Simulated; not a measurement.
# Ba2As2Li2, PBE: a self-consistent calculation at fixed positions

Program: an electronic-structure code (development build), plane waves with its own PAW datasets. The cell is a known structure type with other elements put in, at an estimated volume. It was generated, and needn't be a real material. It carries a charge of +1 e.

## Input

Lengths are in Å, energies in eV and positions fractional. Keys for the starting density, mixing and convergence are left out.

```yaml
crystal:
  lattice:
    - [4.72132, 0.0, 0.0]
    - [-2.36066, 4.088787, 0.0]
    - [0.0, 0.0, 8.688494]
  atoms:
    - { symbol: Ba, position: [0.0, 0.0, 0.0], spin: 0.1667 }
    - { symbol: Ba, position: [0.0, 0.0, 0.5], spin: 0.1667 }
    - { symbol: As, position: [0.6667, 0.3333, 0.25], spin: 0.1667 }
    - { symbol: As, position: [0.3334, 0.6667, 0.75], spin: 0.1667 }
    - { symbol: Li, position: [0.3333, 0.6667, 0.25], spin: 0.1667 }
    - { symbol: Li, position: [0.6666, 0.3333, 0.75], spin: 0.1667 }
kpoints:
  mp_grid: { grid: [5, 5, 2], shift: [0.0, 0.0, 0.0] }
magnetization:
  spin_polarized: true
scf:
  occupations: { method: fermi_dirac, width: 0.0209 }
hamiltonian:
  pseudopotentials: { kind: paw }
  xc: pbe
basis:
  ecutwfc: 420
total_charge: 1.0
```

## Result

- Free energy: -22033.0880 eV per cell, -3672.1813 eV per atom (its zero depends on the PAW datasets)
- Energy extrapolated to zero smearing: -22033.0823 eV per cell
- Valence electrons: 55
- k-points at the start of the run: 18
- Spin: collinear
- Total spin moment of the cell: about 0.5 μB

Electrons near each atom are the smooth valence density's integral over a sphere (radii in Å: Ba 1.40, As 1.40, Li 1.40). The spheres may overlap, only waves up to 11 Å⁻¹ are summed, and the values aren't ionic charges. The spin moments are the program's own, from other spheres that don't overlap.

| Atom | Electrons | Spin moment, μB |
|---|---|---|
| Ba 1 | 7.30 | 0.01 |
| Ba 2 | 7.30 | 0.01 |
| As 3 | 13.90 | 0.11 |
| As 4 | 13.90 | 0.11 |
| Li 5 | 2.59 | 0.01 |
| Li 6 | 2.59 | 0.01 |

Long-wave Fourier components of the smooth valence density, as the integral over the cell of the density times exp(-iG·r), in electrons:

| h k l | d, Å | Re | Im |
|---|---|---|---|
| 0 0 2 | 4.344 | -17.8 | 0.00 |
| 0 1 0 | 4.089 | -3.47 | 0.00 |
| 1 0 0 | 4.089 | -3.48 | 0.00 |
| 1 -1 0 | 4.089 | -3.48 | 0.00 |
| 0 1 1 | 3.700 | -16.3 | 0.00 |
| 0 1 -1 | 3.700 | 16.3 | 0.00 |
| 1 0 1 | 3.700 | 16.3 | -0.01 |
| 1 0 -1 | 3.700 | -16.3 | 0.01 |
| 1 -1 1 | 3.700 | -16.3 | 0.01 |
| 1 -1 -1 | 3.700 | 16.3 | -0.01 |
| 0 1 2 | 2.977 | 18.6 | 0.00 |
| 0 1 -2 | 2.977 | 18.6 | 0.00 |
| 1 0 2 | 2.977 | 18.6 | 0.00 |
| 1 0 -2 | 2.977 | 18.6 | 0.00 |

This state isn't known to be the ground state.
